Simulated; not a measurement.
# Ni3Al, r2SCANh: a self-consistent calculation at fixed positions

Program: an electronic-structure code (development build), plane waves with its own PAW datasets. The cell is a known structure type with other elements put in, at an estimated volume. It was generated, and needn't be a real material.

## Input

Lengths are in Å, energies in eV and positions fractional. Keys for the starting density, mixing and convergence are left out.

```yaml
crystal:
  lattice:
    - [3.612903, 0.0, 0.0]
    - [0.0, 3.612903, 0.0]
    - [0.0, 0.0, 3.612903]
  atoms:
    - { symbol: Ni, position: [0.0, 0.5, 0.5] }
    - { symbol: Ni, position: [0.5, 0.0, 0.5] }
    - { symbol: Ni, position: [0.5, 0.5, 0.0] }
    - { symbol: Al, position: [0.0, 0.0, 0.0] }
kpoints:
  mp_grid: { grid: [3, 3, 3], shift: [0, 0, 0] }
magnetization:
  spin_polarized: false
scf:
  occupations: { method: fermi_dirac }
hamiltonian:
  pseudopotentials: { kind: paw }
  xc: r2scanh
basis:
  ecutwfc: 500
```

## Result

The hybrid ran on the mesh above. Its free energy and density were then corrected to a 5×5×5 mesh, by adding the change that an r2SCAN run showed between the two meshes.

- Free energy: -18073.7632 eV per cell, -4518.4408 eV per atom (its zero depends on the PAW datasets)
- Valence electrons: 57
- k-points at the start of the run: 4
- Spin: not polarised

Electrons near each atom are the smooth valence density's integral over a sphere (radii in Å: Ni 1.38, Al 1.40). The spheres may overlap, only waves up to 11 Å⁻¹ are summed, and the values aren't ionic charges.

| Atom | Electrons |
|---|---|
| Ni 1 | 17.93 |
| Ni 2 | 17.93 |
| Ni 3 | 17.93 |
| Al 4 | 2.55 |

Long-wave Fourier components of the smooth valence density, as its integral over the cell times exp(-iG·r), in electrons:

| h k l | d, Å | Re | Im |
|---|---|---|---|
| 0 0 1 | 3.613 | -13.8 | 0.00 |
| 0 1 0 | 3.613 | -13.8 | 0.00 |
| 1 0 0 | 3.613 | -13.8 | 0.00 |
| 0 1 1 | 2.555 | -12.3 | 0.00 |
| 0 1 -1 | 2.555 | -12.3 | 0.00 |
| 1 0 1 | 2.555 | -12.3 | 0.00 |
| 1 0 -1 | 2.555 | -12.3 | 0.00 |
| 1 1 0 | 2.555 | -12.3 | 0.00 |
| 1 -1 0 | 2.555 | -12.3 | 0.00 |
| 1 1 1 | 2.086 | 32.4 | 0.00 |
| 1 1 -1 | 2.086 | 32.4 | 0.00 |
| 1 -1 1 | 2.086 | 32.4 | 0.00 |
| 1 -1 -1 | 2.086 | 32.4 | 0.00 |
| 0 0 2 | 1.806 | 28.6 | 0.00 |

This state isn't known to be the ground state.
